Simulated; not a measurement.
# Bi2Sb2Zr, a composed functional: a self-consistent calculation at fixed positions

Program: an electronic-structure code (development build), plane waves with its own PAW datasets. The cell is a known structure type with other elements put in, at an estimated volume. It was generated, and needn't be a real material.

## Input

Lengths are in Å, energies in eV and positions fractional. Keys for the starting density, mixing and convergence are left out.

```yaml
crystal:
  lattice:
    - [2.386864, 4.134167, 0.0]
    - [-2.386864, 4.134167, 0.0]
    - [0.0, 0.0, 7.800819]
  atoms:
    - { symbol: Bi, position: [0.3333, 0.3334, 0.6297] }
    - { symbol: Bi, position: [0.6667, 0.6666, 0.3703] }
    - { symbol: Sb, position: [0.3333, 0.3334, 0.2387] }
    - { symbol: Sb, position: [0.6667, 0.6666, 0.7613] }
    - { symbol: Zr, position: [0.0, 0.0, 0.0] }
kpoints:
  mp_grid: { grid: [4, 4, 3], shift: [0.0, 0.0, 0.5] }
magnetization:
  spin_polarized: false
scf:
  occupations: { method: fermi_dirac }
  lower_state_search: "off"
hamiltonian:
  pseudopotentials: { kind: paw }
  xc:
    exchange: { pbe: { weight: 1.0, kappa: 0.535, mu: 0.165 } }
    correlation: { pbe: { weight: 1.0, beta: 0.0752 } }
basis:
  ecutwfc: 420
```

## Result

- Free energy: -41569.4154 eV per cell, -8313.8831 eV per atom (its zero depends on the PAW datasets)
- Energy extrapolated to zero smearing: -41569.3358 eV per cell
- Valence electrons: 72
- k-points at the start of the run: 17
- Spin: not polarised

Electrons near each atom are the smooth valence density's integral over a sphere (radii in Å: Bi 1.40, Sb 1.40, Zr 1.40). The spheres may overlap, only waves up to 11 Å⁻¹ are summed, and the values aren't ionic charges.

| Atom | Electrons |
|---|---|
| Bi 1 | 12.86 |
| Bi 2 | 12.86 |
| Sb 3 | 13.14 |
| Sb 4 | 13.14 |
| Zr 5 | 9.70 |

Long-wave Fourier components of the smooth valence density, as its integral over the cell times exp(-iG·r), in electrons:

| h k l | d, Å | Re | Im |
|---|---|---|---|
| 0 0 1 | 7.801 | -5.87 | 0.00 |
| 0 1 0 | 4.134 | -13.5 | 0.00 |
| 1 1 0 | 4.134 | -13.5 | 0.00 |
| 1 0 0 | 4.134 | -13.5 | 0.00 |
| 0 0 2 | 3.900 | -14.8 | 0.00 |
| 0 1 1 | 3.653 | 7.04 | 0.00 |
| 0 1 -1 | 3.653 | 18.6 | 0.00 |
| 1 1 1 | 3.653 | 18.6 | 0.00 |
| 1 1 -1 | 3.653 | 7.04 | 0.00 |
| 1 0 1 | 3.653 | 7.04 | 0.00 |
| 1 0 -1 | 3.653 | 18.6 | 0.00 |
| 0 1 2 | 2.837 | -0.64 | 0.00 |
| 0 1 -2 | 2.837 | 29.0 | 0.00 |
| 1 1 2 | 2.837 | 29.0 | 0.00 |

This state isn't known to be the ground state.
